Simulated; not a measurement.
# NaNiO2, r2SCAN: a self-consistent calculation at fixed positions

Program: an electronic-structure code (development build), plane waves with its own PAW datasets. The cell is a known structure type with other elements put in, at an estimated volume. It was generated, and needn't be a real material.

## Input

Lengths are in Å, energies in eV and positions fractional. Keys for the starting density, mixing and convergence are left out.

```yaml
crystal:
  lattice:
    - [1.41672658, 2.4538414, 0.0]
    - [-1.41672658, 2.4538414, 0.0]
    - [0.0, -1.63589461, 5.22956751]
  atoms:
    - { symbol: Na, position: [0.0, 0.0, 0.0] }
    - { symbol: Ni, position: [0.5, 0.5, 0.5] }
    - { symbol: O, position: [0.228, 0.228, 0.684] }
    - { symbol: O, position: [0.772, 0.772, 0.316] }
kpoints:
  mp_grid: { grid: [7, 7, 4], shift: [0.0, 0.0, 0.0] }
magnetization:
  spin_polarized: false
scf:
  occupations: { method: methfessel_paxton, width: 0.054 }
  lower_state_search: "off"
hamiltonian:
  pseudopotentials: { kind: paw }
  xc: r2scan
basis:
  ecutwfc: 500
```

## Result

- Free energy: -8470.7496 eV per cell, -2117.6874 eV per atom (its zero depends on the PAW datasets)
- Energy extrapolated to zero smearing: -8470.7496 eV per cell
- Valence electrons: 39
- k-points at the start of the run: 60
- Spin: not polarised

Electrons near each atom are the smooth valence density's integral over a sphere (radii in Å: Na 1.40, Ni 1.38, O 0.95). The spheres may overlap, only waves up to 11 Å⁻¹ are summed, and the values aren't ionic charges.

| Atom | Electrons |
|---|---|
| Na 1 | 8.65 |
| Ni 2 | 18.96 |
| O 3 | 5.77 |
| O 4 | 5.77 |

Long-wave Fourier components of the smooth valence density, as its integral over the cell times exp(-iG·r), in electrons:

| h k l | d, Å | Re | Im |
|---|---|---|---|
| 0 0 1 | 5.230 | -12.6 | 0.00 |
| 0 0 2 | 2.615 | 13.2 | 0.00 |
| 0 1 0 | 2.424 | -4.94 | 0.00 |
| 1 0 0 | 2.424 | -4.94 | 0.00 |
| 1 1 -1 | 2.424 | -4.94 | 0.00 |
| 0 1 -1 | 2.342 | 10.6 | 0.00 |
| 1 0 -1 | 2.342 | 10.6 | 0.00 |
| 1 1 0 | 2.342 | 10.6 | 0.00 |
| 0 1 1 | 2.080 | 21.8 | 0.00 |
| 1 0 1 | 2.080 | 21.8 | 0.00 |
| 1 1 -2 | 2.080 | 21.8 | 0.00 |
| 0 1 -2 | 1.933 | -1.34 | 0.00 |
| 1 0 -2 | 1.933 | -1.34 | 0.00 |
| 1 1 1 | 1.933 | -1.34 | 0.00 |

This state isn't known to be the ground state.
